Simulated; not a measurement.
# Rb4O4Cu2, PBEsol +U: a self-consistent calculation at fixed positions

Program: an electronic-structure code (development build), plane waves with its own PAW datasets. The cell is a known structure type with other elements put in, at an estimated volume. It was generated, and needn't be a real material.

## Input

Lengths are in Å, energies in eV and positions fractional. Keys for the starting density, mixing and convergence are left out.

```yaml
crystal:
  lattice:
    - [4.22136109, 4.22136109, 0.0]
    - [6.33204113, 2.11068004, -6.66034638]
    - [2.11068004, 6.33204113, -6.66034638]
  atoms:
    - { symbol: Rb, position: [0.1902, 0.1549, 0.1549] }
    - { symbol: Rb, position: [0.6902, 0.6549, 0.6549] }
    - { symbol: Rb, position: [0.3098, 0.3451, 0.3451] }
    - { symbol: Rb, position: [0.8098, 0.8451, 0.8451] }
    - { symbol: O, position: [0.2546, 0.8727, 0.8727] }
    - { symbol: O, position: [0.7546, 0.3727, 0.3727] }
    - { symbol: O, position: [0.2454, 0.6273, 0.6273] }
    - { symbol: O, position: [0.7454, 0.1273, 0.1273] }
    - { symbol: Cu, position: [0.0, 0.0, 0.0], spin: 1.0 }
    - { symbol: Cu, position: [0.5, 0.5, 0.5], spin: 1.0 }
kpoints:
  mp_grid: { grid: [4, 4, 4], shift: [0.5, 0.0, 0.0] }
magnetization:
  spin_polarized: true
scf:
  occupations: { method: gaussian, width: 0.0685 }
  lower_state_search: "off"
hamiltonian:
  pseudopotentials: { kind: paw }
  xc: pbesol
  hubbard:
    projectors: all-electron-ortho-atomic
    sites: [{ species: Cu, l: d, u: 2.1, j: 0.55 }]
total_charge: 1
basis:
  ecutwfc: 420
```

## Result

- Free energy: -28292.2930 eV per cell, -2829.2293 eV per atom (its zero depends on the PAW datasets)
- Energy extrapolated to zero smearing: -28292.2832 eV per cell
- Valence electrons: 97
- k-points at the start of the run: 12
- Spin: collinear
- Total spin moment of the cell: about 3.0 μB

Electrons near each atom are the smooth valence density's integral over a sphere (radii in Å: Rb 1.40, O 0.95, Cu 1.40). The spheres may overlap, only waves up to 11 Å⁻¹ are summed, and the values aren't ionic charges. The spin moments are the program's own, from other spheres that don't overlap.

| Atom | Electrons | Spin moment, μB |
|---|---|---|
| Rb 1 | 7.45 | 0.01 |
| Rb 2 | 7.45 | 0.01 |
| Rb 3 | 7.45 | 0.01 |
| Rb 4 | 7.45 | 0.01 |
| O 5 | 5.54 | 0.41 |
| O 6 | 5.54 | 0.41 |
| O 7 | 5.54 | 0.41 |
| O 8 | 5.54 | 0.41 |
| Cu 9 | 19.75 | 0.49 |
| Cu 10 | 19.75 | 0.49 |

Long-wave Fourier components of the smooth valence density, as its integral over the cell times exp(-iG·r), in electrons:

| h k l | d, Å | Re | Im |
|---|---|---|---|
| 0 1 1 | 6.660 | 24.0 | 0.00 |
| 1 1 2 | 4.024 | 34.0 | 0.00 |
| 1 2 1 | 4.024 | 34.0 | 0.00 |
| 1 0 1 | 4.024 | 34.0 | 0.00 |
| 1 1 0 | 4.024 | 34.0 | 0.00 |
| 0 2 2 | 3.330 | -2.93 | 0.00 |
| 1 3 2 | 3.059 | 32.5 | 0.00 |
| 1 2 3 | 3.059 | 32.5 | 0.00 |
| 1 0 -1 | 3.059 | 32.5 | 0.00 |
| 1 -1 0 | 3.059 | 32.5 | 0.00 |
| 2 2 2 | 2.985 | 63.1 | 0.00 |
| 0 1 -1 | 2.985 | 63.2 | 0.00 |
| 2 3 3 | 2.724 | 21.5 | 0.00 |
| 0 2 0 | 2.724 | 21.5 | 0.00 |

This state isn't known to be the ground state.
